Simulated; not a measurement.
# Rb6Al6F24, PBE: a self-consistent calculation at fixed positions

Program: an electronic-structure code (development build), plane waves with its own PAW datasets. The cell is a slab in vacuum. It was generated, and needn't be a real material.

## Input

Lengths are in Å, energies in eV and positions fractional. Keys for the starting density, mixing and convergence are left out.

```yaml
crystal:
  lattice:
    - [3.742768, 0.0, 0.0]
    - [-0.109804, 3.704864, 0.0]
    - [0.0, 0.0, 53.42011671]
  atoms:
    - { symbol: Rb, position: [0.567712, 0.508533, 0.18753967] }
    - { symbol: Rb, position: [0.640169, 0.452923, 0.30430519] }
    - { symbol: Rb, position: [0.636372, 0.536528, 0.42243122] }
    - { symbol: Rb, position: [0.714024, 0.503529, 0.54138614] }
    - { symbol: Rb, position: [0.69228, 0.582223, 0.65724802] }
    - { symbol: Rb, position: [0.763939, 0.570045, 0.77356509] }
    - { symbol: Al, position: [0.045513, 0.025165, 0.24482437] }
    - { symbol: Al, position: [0.094041, 0.999816, 0.36268753] }
    - { symbol: Al, position: [0.150377, 0.042041, 0.48336408] }
    - { symbol: Al, position: [0.242538, 0.998816, 0.60487541] }
    - { symbol: Al, position: [0.280981, 0.99401, 0.71582352] }
    - { symbol: Al, position: [0.332839, 0.088967, 0.84088391] }
    - { symbol: F, position: [0.514869, 0.938648, 0.24650652] }
    - { symbol: F, position: [0.593367, 0.967121, 0.3686855] }
    - { symbol: F, position: [0.686654, 0.027278, 0.47978982] }
    - { symbol: F, position: [0.671013, 0.975932, 0.601821] }
    - { symbol: F, position: [0.782889, 0.023612, 0.71796254] }
    - { symbol: F, position: [0.828551, 0.055525, 0.83601046] }
    - { symbol: F, position: [0.034522, 0.523308, 0.24489072] }
    - { symbol: F, position: [0.13379, 0.485743, 0.36403124] }
    - { symbol: F, position: [0.187833, 0.466757, 0.48187677] }
    - { symbol: F, position: [0.190942, 0.519688, 0.59741784] }
    - { symbol: F, position: [0.229792, 0.526855, 0.71814478] }
    - { symbol: F, position: [0.367203, 0.498202, 0.83057769] }
    - { symbol: F, position: [0.968285, 0.009298, 0.15911609] }
    - { symbol: F, position: [0.10498, 0.016866, 0.27866224] }
    - { symbol: F, position: [0.055562, 0.970826, 0.39961761] }
    - { symbol: F, position: [0.142929, 0.959567, 0.51706759] }
    - { symbol: F, position: [0.209518, 0.061604, 0.63087192] }
    - { symbol: F, position: [0.227627, 0.030722, 0.75229926] }
    - { symbol: F, position: [0.961693, 0.037636, 0.2162765] }
    - { symbol: F, position: [0.09856, 0.984317, 0.33344261] }
    - { symbol: F, position: [0.117852, 0.043769, 0.44719488] }
    - { symbol: F, position: [0.23408, 0.956438, 0.57085865] }
    - { symbol: F, position: [0.263184, 0.009779, 0.68825236] }
    - { symbol: F, position: [0.3124, 0.055408, 0.80070711] }
kpoints:
  mp_grid: { grid: [5, 5, 1], shift: [0.5, 0.0, 0.0] }
magnetization:
  spin_polarized: false
scf:
  occupations: { method: fermi_dirac }
  lower_state_search: "off"
hamiltonian:
  pseudopotentials: { kind: paw }
  xc: pbe
efield:
  axis: 3
  dipole_correction: true
basis:
  ecutwfc: 420
```

## Result

- Free energy: -42268.2917 eV per cell, -1174.1192 eV per atom (its zero depends on the PAW datasets)
- Energy extrapolated to zero smearing: -42268.1829 eV per cell
- Valence electrons: 240
- k-points at the start of the run: 13
- Spin: not polarised

Electrons near each atom are the smooth valence density's integral over a sphere (radii in Å: Rb 1.40, Al 1.40, F 0.96). The spheres may overlap, only waves up to 11 Å⁻¹ are summed, and the values aren't ionic charges.

| Atom | Electrons |
|---|---|
| Rb 1 | 7.45 |
| Rb 2 | 7.45 |
| Rb 3 | 7.48 |
| Rb 4 | 7.46 |
| Rb 5 | 7.45 |
| Rb 6 | 7.47 |
| Al 7 | 5.22 |
| Al 8 | 4.78 |
| Al 9 | 4.70 |
| Al 10 | 6.84 |
| Al 11 | 5.63 |
| Al 12 | 3.46 |
| F 13 | 6.80 |
| F 14 | 6.78 |
| F 15 | 6.80 |
| F 16 | 6.84 |
| F 17 | 6.80 |
| F 18 | 6.74 |
| F 19 | 6.81 |
| F 20 | 6.80 |
| F 21 | 6.85 |
| F 22 | 6.79 |
| F 23 | 6.81 |
| F 24 | 6.79 |
| F 25 | 6.50 |
| F 26 | 6.76 |
| F 27 | 6.71 |
| F 28 | 6.75 |
| F 29 | 6.92 |
| F 30 | 6.72 |
| F 31 | 6.86 |
| F 32 | 6.84 |
| F 33 | 6.72 |
| F 34 | 6.77 |
| F 35 | 6.89 |
| F 36 | 6.68 |

Long-wave Fourier components of the smooth valence density, as its integral over the cell times exp(-iG·r), in electrons:

| h k l | d, Å | Re | Im |
|---|---|---|---|
| 0 0 1 | 53.420 | -86.1 | 4.29 |
| 0 0 2 | 26.710 | -52.0 | 4.30 |
| 0 0 3 | 17.807 | -12.7 | 0.32 |
| 0 0 4 | 13.355 | 13.5 | -2.11 |
| 0 0 5 | 10.684 | 23.8 | -5.95 |
| 0 0 6 | 8.903 | 3.74 | -3.94 |
| 0 0 7 | 7.631 | 0.06 | 1.83 |
| 0 0 8 | 6.678 | 5.16 | 24.5 |
| 0 0 9 | 5.936 | -28.0 | -20.6 |
| 0 0 10 | 5.342 | -2.99 | -3.92 |
| 0 0 11 | 4.856 | 7.54 | 4.42 |
| 0 0 12 | 4.452 | 11.8 | 0.70 |
| 0 0 13 | 4.109 | 11.4 | 0.45 |
| 0 0 14 | 3.816 | -3.69 | 0.46 |

This state isn't known to be the ground state.
